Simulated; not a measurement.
# ScCNF, PBE: a self-consistent calculation at fixed positions

Program: an electronic-structure code (development build), plane waves with its own PAW datasets. The system is an isolated atom, molecule or cluster in a periodic box.

## Input

Lengths are in Å, energies in eV and positions fractional. Keys for the starting density, mixing and convergence are left out.

```yaml
crystal:
  lattice:
    - [15.15909, 0.0, 0.0]
    - [0.0, 15.15909, 0.0]
    - [0.0, 0.0, 15.15909]
  atoms:
    - { symbol: Sc, position: [0.5, 0.5, 0.5] }
    - { symbol: C, position: [0.5, 0.5, 0.658105013] }
    - { symbol: "N", position: [0.5, 0.5, 0.734626758] }
    - { symbol: F, position: [0.5, 0.5, 0.356329389] }
kpoints:
  mp_grid: { grid: [1, 1, 1], shift: [0.0, 0.0, 0.0] }
magnetization:
  spin_polarized: false
scf:
  occupations: { method: gaussian, width: 0.1264 }
  lower_state_search: "off"
hamiltonian:
  pseudopotentials: { kind: paw }
  xc: pbe
basis:
  ecutwfc: 420
```

## Result

- Free energy: -3576.6166 eV per cell, -894.1542 eV per atom (its zero depends on the PAW datasets)
- Energy extrapolated to zero smearing: -3576.5520 eV per cell
- Valence electrons: 27
- k-points at the start of the run: 1
- Spin: not polarised

Electrons near each atom are the smooth valence density's integral over a sphere (radii in Å: Sc 1.40, C 1.06, N 1.02, F 0.96). The spheres may overlap, only waves up to 11 Å⁻¹ are summed, and the values aren't ionic charges.

| Atom | Electrons |
|---|---|
| Sc 1 | 9.24 |
| C 2 | 4.60 |
| N 3 | 5.21 |
| F 4 | 6.60 |

Long-wave Fourier components of the smooth valence density, as its integral over the cell times exp(-iG·r), in electrons:

| h k l | d, Å | Re | Im |
|---|---|---|---|
| 0 0 1 | 15.159 | -17.1 | 2.79 |
| 0 1 0 | 15.159 | -26.5 | 0.00 |
| 1 0 0 | 15.159 | -26.5 | 0.00 |
| 0 1 1 | 10.719 | 16.8 | -2.68 |
| 0 1 -1 | 10.719 | 16.8 | 2.68 |
| 1 0 1 | 10.719 | 16.8 | -2.68 |
| 1 0 -1 | 10.719 | 16.8 | 2.68 |
| 1 1 0 | 10.719 | 26.0 | 0.00 |
| 1 -1 0 | 10.719 | 26.0 | 0.00 |
| 1 1 1 | 8.752 | -16.4 | 2.57 |
| 1 1 -1 | 8.752 | -16.4 | -2.57 |
| 1 -1 1 | 8.752 | -16.4 | 2.57 |
| 1 -1 -1 | 8.752 | -16.4 | -2.57 |
| 0 0 2 | 7.580 | 1.18 | 2.50 |

This state isn't known to be the ground state.
